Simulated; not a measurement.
# Sb2Te4Sn, a composed functional: a self-consistent calculation at fixed positions

Program: an electronic-structure code (development build), plane waves with its own PAW datasets. The cell is a slab in vacuum. It was generated, and needn't be a real material.

## Input

Lengths are in Å, energies in eV and positions fractional. Keys for the starting density, mixing and convergence are left out.

```yaml
crystal:
  lattice:
    - [14.296012, 0.0, 0.0]
    - [0.570789, 4.255857, 0.0]
    - [0.0, 0.0, 20.121201]
  atoms:
    - { symbol: Sb, position: [0.297993, 0.614716, 0.42243999] }
    - { symbol: Sb, position: [0.717499, 0.902231, 0.57756001] }
    - { symbol: Te, position: [0.443947, 0.035997, 0.47569476] }
    - { symbol: Te, position: [0.568971, 0.482962, 0.5311992] }
    - { symbol: Sn, position: [0.009243, 0.260741, 0.50516132] }
    - { symbol: Te, position: [0.860976, 0.824374, 0.44933724] }
    - { symbol: Te, position: [0.162738, 0.691313, 0.55621585] }
kpoints:
  mp_grid: { grid: [2, 4, 1], shift: [0.0, 0.0, 0.0] }
magnetization:
  spin_polarized: false
scf:
  occupations: { method: gaussian, width: 0.0665 }
  lower_state_search: "off"
hamiltonian:
  pseudopotentials: { kind: paw }
  xc:
    exchange: { pbe: { weight: 1.0, kappa: 0.945, mu: 0.188 } }
    correlation: lda
efield:
  axis: 3
  dipole_correction: true
  amplitude: -0.262
basis:
  ecutwfc: 420
```

## Result

- Free energy: -47141.1514 eV per cell, -6734.4502 eV per atom (its zero depends on the PAW datasets)
- Energy extrapolated to zero smearing: -47141.1350 eV per cell
- Valence electrons: 108
- k-points at the start of the run: 6
- Spin: not polarised

Electrons near each atom are the smooth valence density's integral over a sphere (radii in Å: Sb 1.40, Te 1.40, Sn 1.40). The spheres may overlap, only waves up to 11 Å⁻¹ are summed, and the values aren't ionic charges.

| Atom | Electrons |
|---|---|
| Sb 1 | 12.81 |
| Sb 2 | 12.83 |
| Te 3 | 14.00 |
| Te 4 | 14.00 |
| Sn 5 | 11.97 |
| Te 6 | 13.98 |
| Te 7 | 13.98 |

Long-wave Fourier components of the smooth valence density, as its integral over the cell times exp(-iG·r), in electrons:

| h k l | d, Å | Re | Im |
|---|---|---|---|
| 0 0 1 | 20.121 | -101 | 1.75 |
| 1 0 0 | 14.169 | -4.40 | -0.59 |
| 1 0 1 | 11.585 | -2.57 | 0.70 |
| 1 0 -1 | 11.585 | 10.7 | 0.27 |
| 0 0 2 | 10.061 | 81.0 | -3.05 |
| 1 0 2 | 8.203 | 7.51 | -0.49 |
| 1 0 -2 | 8.203 | -13.8 | 0.11 |
| 2 0 0 | 7.085 | 0.09 | 0.53 |
| 0 0 3 | 6.707 | -54.5 | 3.65 |
| 2 0 1 | 6.683 | 15.2 | -1.99 |
| 2 0 -1 | 6.683 | -21.1 | 1.07 |
| 1 0 3 | 6.062 | -8.69 | -0.01 |
| 1 0 -3 | 6.062 | 12.8 | -0.40 |
| 2 0 2 | 5.793 | -22.1 | 2.89 |

This state isn't known to be the ground state.
